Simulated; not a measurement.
# BaB2O5Cu, a composed functional: a self-consistent calculation at fixed positions

Program: an electronic-structure code (development build), plane waves with its own PAW datasets. The cell is strained, with displaced atoms. It was generated, and needn't be a real material.

## Input

Lengths are in Å, energies in eV and positions fractional. Keys for the starting density, mixing and convergence are left out.

```yaml
crystal:
  lattice:
    - [3.341153, 4.680092, 0.004484]
    - [3.319617, -4.664853, 0.116126]
    - [0.362812, 0.049093, -3.939991]
  atoms:
    - { symbol: Ba, position: [0.99126, 0.995067, 0.994612] }
    - { symbol: B, position: [0.490044, 0.874678, 0.600183] }
    - { symbol: B, position: [0.141385, 0.520049, 0.394415] }
    - { symbol: O, position: [0.244832, 0.768617, 0.50239] }
    - { symbol: O, position: [0.543148, 0.077503, 0.757592] }
    - { symbol: O, position: [0.909717, 0.463389, 0.262486] }
    - { symbol: O, position: [0.658587, 0.755708, 0.53389] }
    - { symbol: O, position: [0.232523, 0.330867, 0.460888] }
    - { symbol: Cu, position: [0.590757, 0.405855, 0.497278] }
kpoints:
  mp_grid: { grid: [4, 4, 5], shift: [0.0, 0.0, 0.5] }
magnetization:
  spin_polarized: false
scf:
  occupations: { method: fermi_dirac }
  lower_state_search: "off"
hamiltonian:
  pseudopotentials: { kind: paw }
  xc:
    exchange: { pbe: { weight: 1.0, kappa: 0.963, mu: 0.1422 } }
    correlation: pbesol
basis:
  ecutwfc: 420
```

## Result

- Free energy: -15609.5400 eV per cell, -1734.3933 eV per atom (its zero depends on the PAW datasets)
- Energy extrapolated to zero smearing: -15609.4763 eV per cell
- Valence electrons: 65
- k-points at the start of the run: 42
- Spin: not polarised

Electrons near each atom are the smooth valence density's integral over a sphere (radii in Å: Ba 1.40, B 1.15, O 0.95, Cu 1.40). The spheres may overlap, only waves up to 11 Å⁻¹ are summed, and the values aren't ionic charges.

| Atom | Electrons |
|---|---|
| Ba 1 | 7.34 |
| B 2 | 5.63 |
| B 3 | 4.99 |
| O 4 | 5.96 |
| O 5 | 5.89 |
| O 6 | 5.80 |
| O 7 | 5.85 |
| O 8 | 5.83 |
| Cu 9 | 18.87 |

Long-wave Fourier components of the smooth valence density, as the integral over the cell of the density times exp(-iG·r), in electrons:

| h k l | d, Å | Re | Im |
|---|---|---|---|
| 1 0 0 | 5.421 | -11.4 | 6.01 |
| 0 1 0 | 5.408 | -10.4 | -5.30 |
| 1 -1 0 | 4.671 | 2.96 | -10.1 |
| 0 0 1 | 3.945 | -28.8 | -0.19 |
| 1 1 0 | 3.322 | 6.87 | -0.35 |
| 1 0 1 | 3.309 | 17.3 | -12.0 |
| 0 1 1 | 3.259 | 17.2 | 13.3 |
| 0 1 -1 | 3.120 | 19.6 | -8.62 |
| 1 0 -1 | 3.083 | 18.6 | 8.12 |
| 1 -1 1 | 3.051 | -4.16 | 7.36 |
| 1 -1 -1 | 2.979 | -3.00 | 8.04 |
| 2 -1 0 | 2.823 | 5.88 | 13.5 |
| 1 -2 0 | 2.817 | 4.85 | 14.4 |
| 2 0 0 | 2.711 | 4.69 | -16.5 |

This state isn't known to be the ground state.
